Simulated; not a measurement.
# Ca7N2Na3, PBE: a self-consistent calculation at fixed positions

Program: an electronic-structure code (development build), plane waves with its own PAW datasets. The cell is a known structure type with other elements put in, at an estimated volume. It was generated, and needn't be a real material.

## Input

Lengths are in Å, energies in eV and positions fractional. Keys for the starting density, mixing and convergence are left out.

```yaml
crystal:
  lattice:
    - [4.726744, 0.0, 0.0]
    - [2.363372, -11.942408, 0.0]
    - [0.0, 0.0, -4.707451]
  atoms:
    - { symbol: Ca, position: [0.0, 0.0, 0.0] }
    - { symbol: "N", position: [0.1027, 0.7946, 0.0] }
    - { symbol: "N", position: [0.8973, 0.2054, 0.0] }
    - { symbol: Ca, position: [0.40004, 0.19992, 0.0] }
    - { symbol: Ca, position: [0.59996, 0.80008, 0.0] }
    - { symbol: Ca, position: [0.1982, 0.6036, 0.0] }
    - { symbol: Ca, position: [0.8018, 0.3964, 0.0] }
    - { symbol: Na, position: [0.29317, 0.41366, 0.5] }
    - { symbol: Na, position: [0.70683, 0.58634, 0.5] }
    - { symbol: Na, position: [0.5, 0.0, 0.5] }
    - { symbol: Ca, position: [0.0998, 0.8004, 0.5] }
    - { symbol: Ca, position: [0.9002, 0.1996, 0.5] }
kpoints:
  mp_grid: { grid: [4, 2, 4], shift: [0.5, 0.5, 0.0] }
magnetization:
  spin_polarized: false
scf:
  occupations: { method: fermi_dirac }
  lower_state_search: "off"
hamiltonian:
  pseudopotentials: { kind: paw }
  xc: pbe
basis:
  ecutwfc: 420
```

## Result

- Free energy: -17946.6049 eV per cell, -1495.5504 eV per atom (its zero depends on the PAW datasets)
- Energy extrapolated to zero smearing: -17946.4795 eV per cell
- Valence electrons: 107
- k-points at the start of the run: 12
- Spin: not polarised

Electrons near each atom are the smooth valence density's integral over a sphere (radii in Å: Ca 1.40, N 1.02, Na 1.40). The spheres may overlap, only waves up to 11 Å⁻¹ are summed, and the values aren't ionic charges.

| Atom | Electrons |
|---|---|
| Ca 1 | 8.60 |
| N 2 | 4.83 |
| N 3 | 4.83 |
| Ca 4 | 8.65 |
| Ca 5 | 8.65 |
| Ca 6 | 8.61 |
| Ca 7 | 8.61 |
| Na 8 | 8.47 |
| Na 9 | 8.47 |
| Na 10 | 8.49 |
| Ca 11 | 8.66 |
| Ca 12 | 8.66 |

Long-wave Fourier components of the smooth valence density, as its integral over the cell times exp(-iG·r), in electrons:

| h k l | d, Å | Re | Im |
|---|---|---|---|
| 0 1 0 | 11.942 | 2.69 | 0.00 |
| 0 2 0 | 5.971 | -6.39 | 0.00 |
| 0 0 1 | 4.707 | 8.39 | 0.00 |
| 1 0 0 | 4.637 | 7.57 | 0.00 |
| 1 1 0 | 4.637 | 7.57 | 0.00 |
| 0 1 1 | 4.380 | 3.52 | 0.00 |
| 0 1 -1 | 4.380 | 3.52 | 0.00 |
| 1 2 0 | 4.064 | -4.14 | 0.00 |
| 1 -1 0 | 4.064 | -4.14 | 0.00 |
| 0 3 0 | 3.981 | -8.44 | 0.00 |
| 0 2 1 | 3.697 | -10.9 | 0.00 |
| 0 2 -1 | 3.697 | -10.9 | 0.00 |
| 1 3 0 | 3.360 | -10.0 | 0.00 |
| 1 -2 0 | 3.360 | -10.0 | 0.00 |

This state isn't known to be the ground state.
